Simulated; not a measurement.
# Hg2, r2SCAN: a self-consistent calculation at fixed positions

Program: an electronic-structure code (development build), plane waves with its own PAW datasets. The cell is a crystal's, with a point defect. It was generated, and needn't be a real material.

## Input

Lengths are in Å, energies in eV and positions fractional. Keys for the starting density, mixing and convergence are left out.

```yaml
crystal:
  lattice:
    - [5.05272, -0.022149, 0.060961]
    - [-2.545541, 4.373087, -0.0554]
    - [0.043667, -0.020611, 3.639709]
  atoms:
    - { symbol: Hg, position: [0.339355, 0.66702, 0.495842] }
    - { symbol: Hg, position: [0.676602, 0.331105, 0.484566] }
kpoints:
  mp_grid: { grid: [4, 4, 5], shift: [0.0, 0.0, 0.5] }
magnetization:
  spin_polarized: false
scf:
  occupations: { method: fermi_dirac }
  lower_state_search: "off"
hamiltonian:
  pseudopotentials: { kind: paw }
  xc: r2scan
basis:
  ecutwfc: 500
```

## Result

- Free energy: -27655.2647 eV per cell, -13827.6324 eV per atom (its zero depends on the PAW datasets)
- Energy extrapolated to zero smearing: -27655.2490 eV per cell
- Valence electrons: 40
- k-points at the start of the run: 42
- Spin: not polarised

Electrons near each atom are the smooth valence density's integral over a sphere (radii in Å: Hg 1.40). The spheres may overlap, only waves up to 11 Å⁻¹ are summed, and the values aren't ionic charges.

| Atom | Electrons |
|---|---|
| Hg 1 | 18.53 |
| Hg 2 | 18.53 |

Long-wave Fourier components of the smooth valence density, as its integral over the cell times exp(-iG·r), in electrons:

| h k l | d, Å | Re | Im |
|---|---|---|---|
| 1 -1 0 | 4.388 | -16.3 | 0.92 |
| 0 1 0 | 4.362 | -15.6 | -0.09 |
| 1 0 0 | 4.355 | -15.4 | 0.77 |
| 0 0 1 | 3.639 | -28.7 | -1.77 |
| 1 -1 1 | 2.838 | 11.6 | 0.06 |
| 1 0 1 | 2.813 | 12.3 | 0.14 |
| 0 1 -1 | 2.810 | 12.4 | -0.69 |
| 0 1 1 | 2.779 | 10.8 | 0.73 |
| 1 0 -1 | 2.772 | 10.6 | -1.19 |
| 1 -1 -1 | 2.765 | 12.7 | -1.50 |
| 1 -2 0 | 2.530 | 21.2 | -1.32 |
| 2 -1 0 | 2.526 | 21.1 | -2.25 |
| 1 1 0 | 2.511 | 21.1 | -0.93 |
| 2 -2 0 | 2.194 | -8.21 | 0.92 |

This state isn't known to be the ground state.
